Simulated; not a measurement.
# STm, a composed functional: a self-consistent calculation at fixed positions

Program: an electronic-structure code (development build), plane waves with its own PAW datasets. The cell is a known structure type with other elements put in, then strained and with its atoms displaced. It was generated, and needn't be a real material.

## Input

Lengths are in Å, energies in eV and positions fractional. Keys for the starting density, mixing and convergence are left out.

```yaml
crystal:
  lattice:
    - [0.05706, 2.825961, 2.853208]
    - [2.761771, 0.081549, 2.828719]
    - [2.813008, 2.852709, 0.030312]
  atoms:
    - { symbol: S, position: [0.073892, 0.050235, 0.943992] }
    - { symbol: Tm, position: [0.558047, 0.480031, 0.425448] }
kpoints:
  mp_grid: { grid: [6, 6, 6], shift: [0.0, 0.0, 0.0] }
magnetization:
  spin_polarized: false
scf:
  occupations: { method: gaussian, width: 0.0236 }
  lower_state_search: "off"
hamiltonian:
  pseudopotentials: { kind: paw }
  xc: { exchange: rpbe, correlation: pbe }
basis:
  ecutwfc: 420
```

## Result

- Free energy: -13832.4849 eV per cell, -6916.2424 eV per atom (its zero depends on the PAW datasets)
- Energy extrapolated to zero smearing: -13832.4813 eV per cell
- Valence electrons: 29
- k-points at the start of the run: 112
- Spin: not polarised

Electrons near each atom are the smooth valence density's integral over a sphere (radii in Å: S 1.32, Tm 1.40). The spheres may overlap, only waves up to 11 Å⁻¹ are summed, and the values aren't ionic charges.

| Atom | Electrons |
|---|---|
| S 1 | 5.54 |
| Tm 2 | 20.98 |

Long-wave Fourier components of the smooth valence density, as its integral over the cell times exp(-iG·r), in electrons:

| h k l | d, Å | Re | Im |
|---|---|---|---|
| 1 1 1 | 3.291 | -13.4 | -5.12 |
| 0 0 1 | 3.245 | -11.9 | -6.41 |
| 1 0 0 | 3.202 | -12.7 | 4.50 |
| 0 1 0 | 3.165 | -13.4 | -2.98 |
| 1 1 0 | 2.825 | 16.6 | -5.33 |
| 1 0 1 | 2.797 | 17.5 | 1.30 |
| 0 1 1 | 2.757 | 14.8 | 8.48 |
| 2 1 1 | 2.007 | 12.1 | -2.23 |
| 1 1 2 | 2.003 | 9.76 | 7.43 |
| 1 2 1 | 1.975 | 11.4 | 3.49 |
| 1 0 -1 | 1.972 | 8.24 | -9.04 |
| 0 1 -1 | 1.969 | 11.4 | -4.32 |
| 1 -1 0 | 1.926 | 10.5 | -5.38 |
| 2 2 1 | 1.714 | -9.82 | -0.12 |

This state isn't known to be the ground state.
